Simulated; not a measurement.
# F4Au2Na4K2, RPBE: a self-consistent calculation at fixed positions

Program: an electronic-structure code (development build), plane waves with its own PAW datasets. The cell is a crystal's, with a point defect. It was generated, and needn't be a real material.

## Input

Lengths are in Å, energies in eV and positions fractional. Keys for the starting density, mixing and convergence are left out.

```yaml
crystal:
  lattice:
    - [10.845952, 0.155152, -0.001576]
    - [0.08278, 5.623207, -0.135011]
    - [-0.000615, -0.098692, 4.176975]
  atoms:
    - { symbol: F, position: [0.148699, 0.744222, 0.987358] }
    - { symbol: F, position: [0.863798, 0.255341, 0.992149] }
    - { symbol: F, position: [0.639574, 0.745448, 0.518093] }
    - { symbol: F, position: [0.360185, 0.264564, 0.481903] }
    - { symbol: Au, position: [0.005117, 0.000988, 0.003948] }
    - { symbol: Au, position: [0.50305, 0.498624, 0.497215] }
    - { symbol: Na, position: [0.001305, 0.508428, 0.491099] }
    - { symbol: K, position: [0.502128, 0.001933, 0.989556] }
    - { symbol: Na, position: [0.26632, 0.396957, 0.013044] }
    - { symbol: Na, position: [0.739013, 0.600516, 0.005027] }
    - { symbol: Na, position: [0.770083, 0.112127, 0.489276] }
    - { symbol: K, position: [0.232831, 0.895674, 0.498346] }
kpoints:
  mp_grid: { grid: [2, 3, 4], shift: [0.5, 0.0, 0.5] }
magnetization:
  spin_polarized: false
scf:
  occupations: { method: cold, width: 0.1772 }
  lower_state_search: "off"
hamiltonian:
  pseudopotentials: { kind: paw }
  xc: rpbe
total_charge: -2
basis:
  ecutwfc: 420
```

## Result

- Free energy: -38597.1535 eV per cell, -3216.4295 eV per atom (its zero depends on the PAW datasets)
- Energy extrapolated to zero smearing: -38597.1448 eV per cell
- Valence electrons: 122
- k-points at the start of the run: 12
- Spin: not polarised

Electrons near each atom are the smooth valence density's integral over a sphere (radii in Å: F 0.96, Au 1.40, Na 1.40, K 1.40). The spheres may overlap, only waves up to 11 Å⁻¹ are summed, and the values aren't ionic charges.

| Atom | Electrons |
|---|---|
| F 1 | 6.76 |
| F 2 | 6.74 |
| F 3 | 6.74 |
| F 4 | 6.75 |
| Au 5 | 17.95 |
| Au 6 | 18.00 |
| Na 7 | 8.26 |
| K 8 | 7.90 |
| Na 9 | 8.36 |
| Na 10 | 8.32 |
| Na 11 | 8.30 |
| K 12 | 7.99 |

Long-wave Fourier components of the smooth valence density, as its integral over the cell times exp(-iG·r), in electrons:

| h k l | d, Å | Re | Im |
|---|---|---|---|
| 1 0 0 | 10.842 | 0.59 | -0.29 |
| 0 1 0 | 5.617 | -2.97 | -0.74 |
| 2 0 0 | 5.421 | 12.2 | -0.86 |
| 1 1 0 | 5.047 | 20.0 | 0.09 |
| 1 -1 0 | 4.929 | 19.6 | -0.10 |
| 0 0 1 | 4.173 | 0.03 | -1.25 |
| 2 1 0 | 3.958 | 27.3 | -0.71 |
| 1 0 1 | 3.896 | 26.5 | -2.39 |
| 1 0 -1 | 3.894 | 28.2 | -1.52 |
| 2 -1 0 | 3.845 | -26.3 | -1.01 |
| 3 0 0 | 3.614 | 0.09 | -0.45 |
| 0 1 -1 | 3.429 | 19.7 | -0.32 |
| 2 0 1 | 3.308 | -1.72 | 0.26 |
| 2 0 -1 | 3.306 | -4.96 | -0.78 |

This state isn't known to be the ground state.
